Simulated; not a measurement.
# Mn2Cr4S7Pt, PBE: a self-consistent calculation at fixed positions

Program: an electronic-structure code (development build), plane waves with its own PAW datasets. The cell is a crystal's, with a point defect. It was generated, and needn't be a real material.

## Input

Lengths are in Å, energies in eV and positions fractional. Keys for the starting density, mixing and convergence are left out.

```yaml
crystal:
  lattice:
    - [0.022258, 5.034975, 5.034825]
    - [5.15863, -0.050811, 5.107894]
    - [5.083684, 5.033098, 0.024135]
  atoms:
    - { symbol: Mn, position: [0.967061, 0.016447, 0.028215] }
    - { symbol: Mn, position: [0.213543, 0.262173, 0.268483] }
    - { symbol: Cr, position: [0.625949, 0.607493, 0.669693] }
    - { symbol: Cr, position: [0.133353, 0.611944, 0.639742] }
    - { symbol: Cr, position: [0.633266, 0.620813, 0.130584] }
    - { symbol: Cr, position: [0.607971, 0.123511, 0.614915] }
    - { symbol: S, position: [0.396023, 0.378798, 0.425045] }
    - { symbol: S, position: [0.419554, 0.822724, 0.858544] }
    - { symbol: S, position: [0.397039, 0.410418, 0.833169] }
    - { symbol: Pt, position: [0.866745, 0.428937, 0.855878] }
    - { symbol: S, position: [0.833526, 0.377376, 0.396138] }
    - { symbol: S, position: [0.881677, 0.845625, 0.872417] }
    - { symbol: S, position: [0.387473, 0.84313, 0.375279] }
    - { symbol: S, position: [0.884967, 0.857458, 0.398216] }
kpoints:
  mp_grid: { grid: [3, 3, 3], shift: [0.5, 0.0, 0.5] }
magnetization:
  spin_polarized: false
scf:
  occupations: { method: fermi_dirac }
  lower_state_search: "off"
hamiltonian:
  pseudopotentials: { kind: paw }
  xc: pbe
basis:
  ecutwfc: 420
```

## Result

- Free energy: -40143.8813 eV per cell, -2867.4201 eV per atom (its zero depends on the PAW datasets)
- Energy extrapolated to zero smearing: -40143.3841 eV per cell
- Valence electrons: 146
- k-points at the start of the run: 14
- Spin: not polarised

Electrons near each atom are the smooth valence density's integral over a sphere (radii in Å: Mn 1.40, Cr 1.40, S 1.32, Pt 1.40). The spheres may overlap, only waves up to 11 Å⁻¹ are summed, and the values aren't ionic charges.

| Atom | Electrons |
|---|---|
| Mn 1 | 14.40 |
| Mn 2 | 14.19 |
| Cr 3 | 14.13 |
| Cr 4 | 13.76 |
| Cr 5 | 13.54 |
| Cr 6 | 13.47 |
| S 7 | 5.57 |
| S 8 | 5.49 |
| S 9 | 5.44 |
| Pt 10 | 17.29 |
| S 11 | 5.45 |
| S 12 | 5.33 |
| S 13 | 5.30 |
| S 14 | 5.42 |

Long-wave Fourier components of the smooth valence density, as its integral over the cell times exp(-iG·r), in electrons:

| h k l | d, Å | Re | Im |
|---|---|---|---|
| 0 1 0 | 5.938 | -21.5 | 1.02 |
| 1 1 1 | 5.859 | 0.36 | -18.4 |
| 1 0 0 | 5.825 | 2.30 | 17.1 |
| 0 0 1 | 5.823 | -0.05 | 16.0 |
| 0 1 1 | 5.109 | -6.16 | -11.8 |
| 1 0 1 | 5.059 | 0.77 | 9.39 |
| 1 1 0 | 5.058 | -1.63 | -10.7 |
| 1 2 1 | 3.629 | 15.4 | 2.54 |
| 1 -1 0 | 3.613 | 14.2 | 1.00 |
| 0 1 -1 | 3.594 | 14.2 | 15.4 |
| 1 1 2 | 3.577 | 33.1 | 5.48 |
| 1 0 -1 | 3.561 | 30.5 | 11.5 |
| 2 1 1 | 3.560 | 31.6 | 7.50 |
| 0 2 1 | 3.103 | 23.7 | 26.9 |

This state isn't known to be the ground state.
